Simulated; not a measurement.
# Zn2CuAs2O8, a composed functional +U: a self-consistent calculation at fixed positions

Program: an electronic-structure code (development build), plane waves with its own PAW datasets. The cell is a slab in vacuum. It was generated, and needn't be a real material.

## Input

Lengths are in Å, energies in eV and positions fractional. Keys for the starting density, mixing and convergence are left out.

```yaml
crystal:
  lattice:
    - [8.483552, 0.0, 0.0]
    - [-1.980126, -6.409793, 0.0]
    - [0.0, 0.0, 19.51437681]
  atoms:
    - { symbol: Zn, position: [0.867717, 0.135136, 0.46751794] }
    - { symbol: Zn, position: [0.3798, 0.760653, 0.47530907] }
    - { symbol: Cu, position: [0.637831, 0.467122, 0.46724869] }
    - { symbol: As, position: [0.270459, 0.229419, 0.47167606] }
    - { symbol: As, position: [0.974382, 0.679483, 0.46479669] }
    - { symbol: O, position: [0.112176, 0.276561, 0.5062158] }
    - { symbol: O, position: [0.652673, 0.531813, 0.5644237] }
    - { symbol: O, position: [0.37087, 0.052633, 0.50110764] }
    - { symbol: O, position: [0.907103, 0.871814, 0.4355763] }
    - { symbol: O, position: [0.677784, 0.102115, 0.52540746] }
    - { symbol: O, position: [0.077203, 0.739549, 0.55235387] }
    - { symbol: O, position: [0.400922, 0.481896, 0.47595923] }
    - { symbol: O, position: [0.869274, 0.45617, 0.4631448] }
kpoints:
  mp_grid: { grid: [3, 3, 1], shift: [0.5, 0.5, 0.0] }
magnetization:
  spin_polarized: true
scf:
  occupations: { method: fermi_dirac, width: 0.0525 }
hamiltonian:
  pseudopotentials: { kind: paw }
  xc:
    exchange: { pbe: { weight: 1.0, kappa: 0.538, mu: 0.2185 } }
    correlation: pbesol
  hubbard:
    projectors: all-electron-ortho-atomic
    sites: [{ species: Cu, l: d, u_eff: 1.13 }]
efield:
  axis: 3
  dipole_correction: true
  amplitude: 0.197
basis:
  ecutwfc: 420
```

## Result

- Free energy: -27494.5430 eV per cell, -2114.9648 eV per atom (its zero depends on the PAW datasets)
- Energy extrapolated to zero smearing: -27494.5300 eV per cell
- Valence electrons: 121
- k-points at the start of the run: 5
- Spin: collinear
- Total spin moment of the cell: about 3.0 μB

Electrons near each atom are the smooth valence density's integral over a sphere (radii in Å: Zn 1.40, Cu 1.40, As 1.40, O 0.95). The spheres may overlap, only waves up to 11 Å⁻¹ are summed, and the values aren't ionic charges. The spin moments are the program's own, from other spheres that don't overlap.

| Atom | Electrons | Spin moment, μB |
|---|---|---|
| Zn 1 | 11.38 | 0.01 |
| Zn 2 | 11.00 | 0.00 |
| Cu 3 | 18.55 | 0.35 |
| As 4 | 15.94 | 0.04 |
| As 5 | 16.42 | -0.01 |
| O 6 | 5.76 | 0.13 |
| O 7 | 5.20 | 1.22 |
| O 8 | 5.60 | 0.21 |
| O 9 | 5.76 | -0.02 |
| O 10 | 5.30 | 0.72 |
| O 11 | 5.38 | -0.28 |
| O 12 | 5.74 | 0.10 |
| O 13 | 6.01 | 0.02 |

Eigenvalues of the Hubbard occupation matrices (spin up; spin down):

- Cu 3 3d: 0.97 0.99 1.00 1.00 1.00; 0.71 0.96 0.96 0.99 1.00

Long-wave Fourier components of the smooth valence density, as its integral over the cell times exp(-iG·r), in electrons:

| h k l | d, Å | Re | Im |
|---|---|---|---|
| 0 0 1 | 19.514 | -117 | -12.8 |
| 0 0 2 | 9.757 | 105 | 24.5 |
| 1 0 0 | 8.106 | 3.51 | 6.21 |
| 1 0 1 | 7.486 | -1.47 | -7.93 |
| 1 0 -1 | 7.486 | -4.30 | -2.80 |
| 0 0 3 | 6.505 | -87.6 | -34.2 |
| 0 1 0 | 6.410 | -17.3 | -4.35 |
| 1 0 2 | 6.235 | -1.56 | 7.51 |
| 1 0 -2 | 6.235 | 3.86 | -1.46 |
| 0 1 1 | 6.090 | 15.9 | 6.77 |
| 0 1 -1 | 6.090 | 17.3 | 3.06 |
| 1 -1 0 | 5.955 | 10.7 | -21.3 |
| 1 -1 1 | 5.696 | -11.4 | 16.4 |
| 1 -1 -1 | 5.696 | -8.45 | 23.8 |

This state isn't known to be the ground state.
